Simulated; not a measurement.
# TeCo3O6, BLYP: a self-consistent calculation at fixed positions

Program: an electronic-structure code (development build), plane waves with its own PAW datasets. The cell is a known structure type with other elements put in, then strained and with its atoms displaced. It was generated, and needn't be a real material.

## Input

Lengths are in Å, energies in eV and positions fractional. Keys for the starting density, mixing and convergence are left out.

```yaml
crystal:
  lattice:
    - [2.543756, 4.496379, -0.02706]
    - [-2.513433, 4.478872, -0.133126]
    - [-2.428265, 1.404043, 4.509228]
  symmetry: { detect: false, time_reversal: true }
  atoms:
    - { symbol: Te, position: [0.69595, 0.571612, 0.124385] }
    - { symbol: Co, position: [0.505484, 0.960939, 0.530309], spin: 3.0 }
    - { symbol: Co, position: [0.215848, 0.566087, 0.624295], spin: -3.0 }
    - { symbol: Co, position: [0.997444, 0.964731, 0.02612], spin: 3.0 }
    - { symbol: O, position: [0.90026, 0.494531, 0.835174] }
    - { symbol: O, position: [0.585583, 0.098277, 0.847456] }
    - { symbol: O, position: [0.329125, 0.7648, 0.874673] }
    - { symbol: O, position: [0.440422, 0.736759, 0.333968] }
    - { symbol: O, position: [0.819597, 0.117406, 0.34037] }
    - { symbol: O, position: [0.132217, 0.454258, 0.348609] }
kpoints:
  mp_grid: { grid: [4, 5, 4], shift: [0.0, 0.0, 0.5] }
magnetization:
  spin_polarized: true
scf:
  occupations: { method: fermi_dirac }
  lower_state_search: standard
hamiltonian:
  pseudopotentials: { kind: paw }
  xc: blyp
basis:
  ecutwfc: 420
```

## Result

- Free energy: -25807.6263 eV per cell, -2580.7626 eV per atom (its zero depends on the PAW datasets)
- Energy extrapolated to zero smearing: -25807.4825 eV per cell
- Valence electrons: 103
- k-points at the start of the run: 40
- Spin: collinear
- Total spin moment of the cell: about -2.7 μB

Electrons near each atom are the smooth valence density's integral over a sphere (radii in Å: Te 1.40, Co 1.39, O 0.95). The spheres may overlap, only waves up to 11 Å⁻¹ are summed, and the values aren't ionic charges. The spin moments are the program's own, from other spheres that don't overlap.

| Atom | Electrons | Spin moment, μB |
|---|---|---|
| Te 1 | 15.57 | 0.00 |
| Co 2 | 16.74 | -2.22 |
| Co 3 | 16.84 | -2.20 |
| Co 4 | 16.85 | 2.12 |
| O 5 | 5.77 | -0.07 |
| O 6 | 5.70 | -0.01 |
| O 7 | 5.91 | -0.03 |
| O 8 | 5.85 | -0.05 |
| O 9 | 5.83 | 0.00 |
| O 10 | 5.70 | -0.09 |

Long-wave Fourier components of the smooth valence density, as its integral over the cell times exp(-iG·r), in electrons:

| h k l | d, Å | Re | Im |
|---|---|---|---|
| 0 0 1 | 4.584 | -0.83 | 1.47 |
| 1 1 0 | 4.310 | 2.21 | 1.52 |
| 1 0 0 | 4.230 | -2.68 | -2.20 |
| 0 1 1 | 4.117 | 1.84 | 0.10 |
| 0 1 0 | 3.793 | 2.47 | 18.7 |
| 1 1 1 | 3.696 | 6.97 | -18.5 |
| 1 0 -1 | 3.686 | 5.31 | 19.3 |
| 1 1 -1 | 2.777 | 32.1 | -4.59 |
| 1 0 1 | 2.738 | 29.1 | 11.8 |
| 0 1 2 | 2.638 | 30.6 | 14.3 |
| 2 1 0 | 2.583 | 33.1 | 7.89 |
| 1 2 1 | 2.565 | 31.2 | 11.9 |
| 1 -1 -1 | 2.527 | 27.1 | -4.30 |
| 0 1 -1 | 2.389 | 4.76 | 2.06 |

This state isn't known to be the ground state.
